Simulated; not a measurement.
# Sn2Mn4O8, a composed functional: a self-consistent calculation at fixed positions

Program: an electronic-structure code (development build), plane waves with its own PAW datasets. The cell is a known structure type with other elements put in, at an estimated volume. It was generated, and needn't be a real material.

## Input

Lengths are in Å, energies in eV and positions fractional. Keys for the starting density, mixing and convergence are left out.

```yaml
crystal:
  lattice:
    - [0.0, 4.420299, 4.420299]
    - [4.420299, 0.0, 4.420299]
    - [4.420299, 4.420299, 0.0]
  atoms:
    - { symbol: Sn, position: [0.125, 0.125, 0.125] }
    - { symbol: Sn, position: [0.875, 0.875, 0.875] }
    - { symbol: Mn, position: [0.5, 0.5, 0.5] }
    - { symbol: Mn, position: [0.0, 0.5, 0.5] }
    - { symbol: Mn, position: [0.5, 0.5, 0.0] }
    - { symbol: Mn, position: [0.5, 0.0, 0.5] }
    - { symbol: O, position: [0.2466, 0.2466, 0.2466] }
    - { symbol: O, position: [0.2398, 0.7534, 0.7534] }
    - { symbol: O, position: [0.2466, 0.2466, 0.7602] }
    - { symbol: O, position: [0.7534, 0.2398, 0.7534] }
    - { symbol: O, position: [0.7602, 0.2466, 0.2466] }
    - { symbol: O, position: [0.7534, 0.7534, 0.7534] }
    - { symbol: O, position: [0.2466, 0.7602, 0.2466] }
    - { symbol: O, position: [0.7534, 0.7534, 0.2398] }
kpoints:
  mp_grid: { grid: [4, 4, 4], shift: [0.0, 0.0, 0.0] }
magnetization:
  spin_polarized: false
scf:
  occupations: { method: fermi_dirac }
  lower_state_search: "off"
hamiltonian:
  pseudopotentials: { kind: paw }
  xc: { exchange: r2scan, correlation: pbe }
total_charge: 1
basis:
  ecutwfc: 500
```

## Result

- Free energy: -32240.7443 eV per cell, -2302.9103 eV per atom (its zero depends on the PAW datasets)
- Energy extrapolated to zero smearing: -32240.3905 eV per cell
- Valence electrons: 135
- k-points at the start of the run: 8
- Spin: not polarised

Electrons near each atom are the smooth valence density's integral over a sphere (radii in Å: Sn 1.40, Mn 1.40, O 0.95). The spheres may overlap, only waves up to 11 Å⁻¹ are summed, and the values aren't ionic charges.

| Atom | Electrons |
|---|---|
| Sn 1 | 13.40 |
| Sn 2 | 13.40 |
| Mn 3 | 13.97 |
| Mn 4 | 13.97 |
| Mn 5 | 13.97 |
| Mn 6 | 13.97 |
| O 7 | 5.75 |
| O 8 | 5.75 |
| O 9 | 5.75 |
| O 10 | 5.75 |
| O 11 | 5.75 |
| O 12 | 5.75 |
| O 13 | 5.75 |
| O 14 | 5.75 |

Long-wave Fourier components of the smooth valence density, as its integral over the cell times exp(-iG·r), in electrons:

| h k l | d, Å | Re | Im |
|---|---|---|---|
| 0 0 1 | 5.104 | -8.70 | 0.00 |
| 0 1 0 | 5.104 | -8.70 | 0.00 |
| 1 0 0 | 5.104 | -8.70 | 0.00 |
| 1 1 1 | 5.104 | 8.70 | 0.00 |
| 0 1 -1 | 3.126 | 16.6 | 0.00 |
| 1 0 -1 | 3.126 | 16.6 | 0.00 |
| 1 1 2 | 3.126 | -16.6 | 0.00 |
| 1 2 1 | 3.126 | -16.6 | 0.00 |
| 1 -1 0 | 3.126 | 16.6 | 0.00 |
| 2 1 1 | 3.126 | -16.6 | 0.00 |
| 0 1 2 | 2.666 | -29.9 | 0.00 |
| 0 2 1 | 2.666 | -29.9 | 0.00 |
| 1 0 2 | 2.666 | -29.9 | 0.00 |
| 1 1 -1 | 2.666 | 29.9 | 0.00 |

This state isn't known to be the ground state.
